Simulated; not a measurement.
# CdTm, HSE06: a self-consistent calculation at fixed positions

Program: an electronic-structure code (development build), plane waves with its own PAW datasets. The cell matches entry 1524774 of the Crystallography Open Database, at 1.034 times its volume per atom.

## Input

Lengths are in Å, energies in eV and positions fractional. Keys for the starting density, mixing and convergence are left out.

```yaml
crystal:
  lattice:
    - [3.685904, 0.0, 0.0]
    - [0.0, 3.685904, 0.0]
    - [0.0, 0.0, 3.685904]
  atoms:
    - { symbol: Cd, position: [0.0, 0.0, 0.0], spin: 0.0 }
    - { symbol: Tm, position: [0.5, 0.5, 0.5], spin: 2.0 }
kpoints:
  mp_grid: { grid: [5, 5, 5], shift: [0, 0, 0] }
magnetization:
  spin_polarized: true
scf:
  occupations: { method: fermi_dirac, width: 0.0274 }
hamiltonian:
  pseudopotentials: { kind: paw }
  xc: hse06
basis:
  ecutwfc: 420
```

## Result

- Free energy: -21169.3167 eV per cell, -10584.6584 eV per atom (its zero depends on the PAW datasets)
- Energy extrapolated to zero smearing: -21169.3149 eV per cell
- Valence electrons: 43
- k-points at the start of the run: 10
- Spin: collinear
- Total spin moment of the cell: about 2.4 μB

Electrons near each atom are the smooth valence density's integral over a sphere (radii in Å: Cd 1.40, Tm 1.40). The spheres may overlap, only waves up to 11 Å⁻¹ are summed, and the values aren't ionic charges. The spin moments are the program's own, from other spheres that don't overlap.

| Atom | Electrons | Spin moment, μB |
|---|---|---|
| Cd 1 | 18.83 | 0.05 |
| Tm 2 | 20.61 | 2.15 |

Long-wave Fourier components of the smooth valence density, as its integral over the cell times exp(-iG·r), in electrons:

| h k l | d, Å | Re | Im |
|---|---|---|---|
| 0 0 1 | 3.686 | -2.02 | 0.00 |
| 0 1 0 | 3.686 | -2.02 | 0.00 |
| 1 0 0 | 3.686 | -2.02 | 0.00 |
| 0 1 1 | 2.606 | 26.3 | 0.00 |
| 0 1 -1 | 2.606 | 26.3 | 0.00 |
| 1 0 1 | 2.606 | 26.3 | 0.00 |
| 1 0 -1 | 2.606 | 26.2 | 0.00 |
| 1 1 0 | 2.606 | 26.3 | 0.00 |
| 1 -1 0 | 2.606 | 26.3 | 0.00 |
| 1 1 1 | 2.128 | -2.34 | 0.00 |
| 1 1 -1 | 2.128 | -2.34 | 0.00 |
| 1 -1 1 | 2.128 | -2.34 | 0.00 |
| 1 -1 -1 | 2.128 | -2.34 | 0.00 |
| 0 0 2 | 1.843 | 18.8 | 0.00 |

This state isn't known to be the ground state. A hybrid can settle in a wrong state on a partly filled d or f shell, so these values are doubtful.
